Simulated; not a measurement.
# Sn2Lu2Ag2Tl, a composed functional: a self-consistent calculation at fixed positions

Program: an electronic-structure code (development build), plane waves with its own PAW datasets. The cell is a crystal's, with a point defect. It was generated, and needn't be a real material.

## Input

Lengths are in Å, energies in eV and positions fractional. Keys for the starting density, mixing and convergence are left out.

```yaml
crystal:
  lattice:
    - [4.967524, 0.065268, -0.040517]
    - [-2.427238, 4.402195, 0.006892]
    - [-0.063218, -0.024083, 7.818155]
  atoms:
    - { symbol: Sn, position: [0.31207, 0.651778, 0.2795] }
    - { symbol: Sn, position: [0.649826, 0.311098, 0.780012] }
    - { symbol: Lu, position: [0.978686, 0.963575, 0.983829] }
    - { symbol: Lu, position: [0.008059, 0.971056, 0.502518] }
    - { symbol: Ag, position: [0.33734, 0.670976, 0.676288] }
    - { symbol: Ag, position: [0.666691, 0.346707, 0.182653] }
    - { symbol: Tl, position: [0.7259, 0.365885, 0.480781] }
kpoints:
  mp_grid: { grid: [4, 4, 3], shift: [0.0, 0.5, 0.0] }
magnetization:
  spin_polarized: false
scf:
  occupations: { method: cold, width: 0.0433 }
  lower_state_search: "off"
hamiltonian:
  pseudopotentials: { kind: paw }
  xc: { exchange: { b88: 0.54, slater: 0.46 }, correlation: lyp }
basis:
  ecutwfc: 420
```

## Result

- Free energy: -67353.2927 eV per cell, -9621.8990 eV per atom (its zero depends on the PAW datasets)
- Energy extrapolated to zero smearing: -67353.2930 eV per cell
- Valence electrons: 129
- k-points at the start of the run: 24
- Spin: not polarised

Electrons near each atom are the smooth valence density's integral over a sphere (radii in Å: Sn 1.40, Lu 1.40, Ag 1.40, Tl 1.40). The spheres may overlap, only waves up to 11 Å⁻¹ are summed, and the values aren't ionic charges.

| Atom | Electrons |
|---|---|
| Sn 1 | 12.26 |
| Sn 2 | 12.49 |
| Lu 3 | 22.67 |
| Lu 4 | 22.94 |
| Ag 5 | 18.06 |
| Ag 6 | 18.28 |
| Tl 7 | 11.94 |

Long-wave Fourier components of the smooth valence density, as its integral over the cell times exp(-iG·r), in electrons:

| h k l | d, Å | Re | Im |
|---|---|---|---|
| 0 0 1 | 7.817 | -12.3 | 1.01 |
| 0 1 0 | 4.434 | 7.27 | 1.03 |
| 1 0 0 | 4.381 | 13.0 | 9.95 |
| 1 -1 0 | 4.286 | 8.46 | -14.4 |
| 0 0 2 | 3.909 | 9.88 | -10.2 |
| 0 1 -1 | 3.866 | 12.3 | -13.0 |
| 1 0 -1 | 3.850 | -5.84 | 8.80 |
| 0 1 1 | 3.847 | -1.61 | -0.41 |
| 1 0 1 | 3.794 | 7.76 | 9.26 |
| 1 -1 -1 | 3.776 | 14.0 | -6.99 |
| 1 -1 1 | 3.740 | -1.28 | -2.85 |
| 1 0 -2 | 2.942 | 49.8 | -1.62 |
| 0 1 -2 | 2.940 | 41.7 | -6.00 |
| 0 1 2 | 2.924 | 45.5 | 11.9 |

This state isn't known to be the ground state.
